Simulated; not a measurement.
# Au3In3Rh3, r2SCAN: a self-consistent calculation at fixed positions

Program: an electronic-structure code (development build), plane waves with its own PAW datasets. The cell is a known structure type with other elements put in, at an estimated volume. It was generated, and needn't be a real material.

## Input

Lengths are in Å, energies in eV and positions fractional. Keys for the starting density, mixing and convergence are left out.

```yaml
crystal:
  lattice:
    - [7.12424152, 0.0, 0.0]
    - [-3.56212076, 6.16977505, 0.0]
    - [0.0, 0.0, 3.97840086]
  atoms:
    - { symbol: Au, position: [0.0, 0.0, 0.5] }
    - { symbol: In, position: [0.245, 0.0, 0.0] }
    - { symbol: In, position: [0.755, 0.755, 0.0] }
    - { symbol: In, position: [0.0, 0.245, 0.0] }
    - { symbol: Au, position: [0.3333, 0.6667, 0.0] }
    - { symbol: Au, position: [0.6667, 0.3333, 0.0] }
    - { symbol: Rh, position: [0.585, 0.0, 0.5] }
    - { symbol: Rh, position: [0.415, 0.415, 0.5] }
    - { symbol: Rh, position: [0.0, 0.585, 0.5] }
kpoints:
  mp_grid: { grid: [3, 3, 5], shift: [0.0, 0.0, 0.5] }
magnetization:
  spin_polarized: false
scf:
  occupations: { method: fermi_dirac }
  lower_state_search: "off"
hamiltonian:
  pseudopotentials: { kind: paw }
  xc: r2scan
basis:
  ecutwfc: 500
```

## Result

- Free energy: -75570.2050 eV per cell, -8396.6894 eV per atom (its zero depends on the PAW datasets)
- Energy extrapolated to zero smearing: -75570.0975 eV per cell
- Valence electrons: 147
- k-points at the start of the run: 12
- Spin: not polarised

Electrons near each atom are the smooth valence density's integral over a sphere (radii in Å: Au 1.40, In 1.40, Rh 1.40). The spheres may overlap, only waves up to 11 Å⁻¹ are summed, and the values aren't ionic charges.

| Atom | Electrons |
|---|---|
| Au 1 | 18.19 |
| In 2 | 11.55 |
| In 3 | 11.55 |
| In 4 | 11.55 |
| Au 5 | 17.90 |
| Au 6 | 17.90 |
| Rh 7 | 15.92 |
| Rh 8 | 15.92 |
| Rh 9 | 15.92 |

Long-wave Fourier components of the smooth valence density, as its integral over the cell times exp(-iG·r), in electrons:

| h k l | d, Å | Re | Im |
|---|---|---|---|
| 0 1 0 | 6.170 | 0.85 | 0.00 |
| 1 0 0 | 6.170 | 0.85 | 0.00 |
| 1 -1 0 | 6.170 | 0.83 | 0.00 |
| 0 0 1 | 3.978 | 3.10 | 0.00 |
| 1 1 0 | 3.562 | 17.0 | 6.43 |
| 1 -2 0 | 3.562 | 17.0 | 6.43 |
| 2 -1 0 | 3.562 | 17.0 | -6.43 |
| 0 1 1 | 3.344 | -8.43 | 0.00 |
| 0 1 -1 | 3.344 | -8.43 | 0.00 |
| 1 0 1 | 3.344 | -8.43 | 0.00 |
| 1 0 -1 | 3.344 | -8.43 | 0.00 |
| 1 -1 1 | 3.344 | -8.44 | 0.00 |
| 1 -1 -1 | 3.344 | -8.44 | 0.00 |
| 0 2 0 | 3.085 | 13.8 | 0.00 |

This state isn't known to be the ground state.
